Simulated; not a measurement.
# Au3RbSe2, r2SCAN: a self-consistent calculation at fixed positions

Program: an electronic-structure code (development build), plane waves with its own PAW datasets. The cell is a slab in vacuum. It was generated, and needn't be a real material.

## Input

Lengths are in Å, energies in eV and positions fractional. Keys for the starting density, mixing and convergence are left out.

```yaml
crystal:
  lattice:
    - [6.114582, 0.0, 0.0]
    - [2.904549, -7.676779, 0.0]
    - [0.0, 0.0, 11.641004]
  atoms:
    - { symbol: Au, position: [0.462307, 0.107404, 0.044517] }
    - { symbol: Au, position: [0.851247, 0.776541, 0.203195] }
    - { symbol: Au, position: [0.396356, 0.799034, 0.195476] }
    - { symbol: Rb, position: [0.843665, 0.306087, 0.21985] }
    - { symbol: Se, position: [0.477828, 0.060043, 0.2579] }
    - { symbol: Se, position: [0.248109, 0.615373, 0.142412] }
kpoints:
  mp_grid: { grid: [3, 3, 1], shift: [0.5, 0.5, 0.0] }
magnetization:
  spin_polarized: false
scf:
  occupations: { method: fermi_dirac }
  lower_state_search: "off"
hamiltonian:
  pseudopotentials: { kind: paw }
  xc: r2scan
basis:
  ecutwfc: 500
```

## Result

- Free energy: -53723.8687 eV per cell, -8953.9781 eV per atom (its zero depends on the PAW datasets)
- Energy extrapolated to zero smearing: -53723.8413 eV per cell
- Valence electrons: 98
- k-points at the start of the run: 5
- Spin: not polarised

Electrons near each atom are the smooth valence density's integral over a sphere (radii in Å: Au 1.40, Rb 1.40, Se 1.40). The spheres may overlap, only waves up to 11 Å⁻¹ are summed, and the values aren't ionic charges.

| Atom | Electrons |
|---|---|
| Au 1 | 17.69 |
| Au 2 | 17.83 |
| Au 3 | 18.21 |
| Rb 4 | 7.44 |
| Se 5 | 15.02 |
| Se 6 | 15.53 |

Long-wave Fourier components of the smooth valence density, as the integral over the cell of the density times exp(-iG·r), in electrons:

| h k l | d, Å | Re | Im |
|---|---|---|---|
| 0 0 1 | 11.641 | 39.7 | -75.8 |
| 0 1 0 | 7.677 | 21.9 | 20.6 |
| 0 1 1 | 6.409 | 31.1 | -8.56 |
| 0 1 -1 | 6.409 | -16.6 | 18.9 |
| 0 0 2 | 5.821 | -36.4 | -43.7 |
| 1 0 0 | 5.719 | -29.3 | -11.3 |
| 1 1 0 | 5.641 | -21.1 | 12.1 |
| 1 0 1 | 5.133 | -20.2 | 6.49 |
| 1 0 -1 | 5.133 | -9.56 | -27.9 |
| 1 1 1 | 5.077 | -3.03 | 22.3 |
| 1 1 -1 | 5.077 | -13.2 | -1.92 |
| 0 1 2 | 4.638 | 15.6 | -22.5 |
| 0 1 -2 | 4.638 | -23.2 | -24.6 |
| 1 0 2 | 4.079 | -12.0 | 1.90 |

This state isn't known to be the ground state.
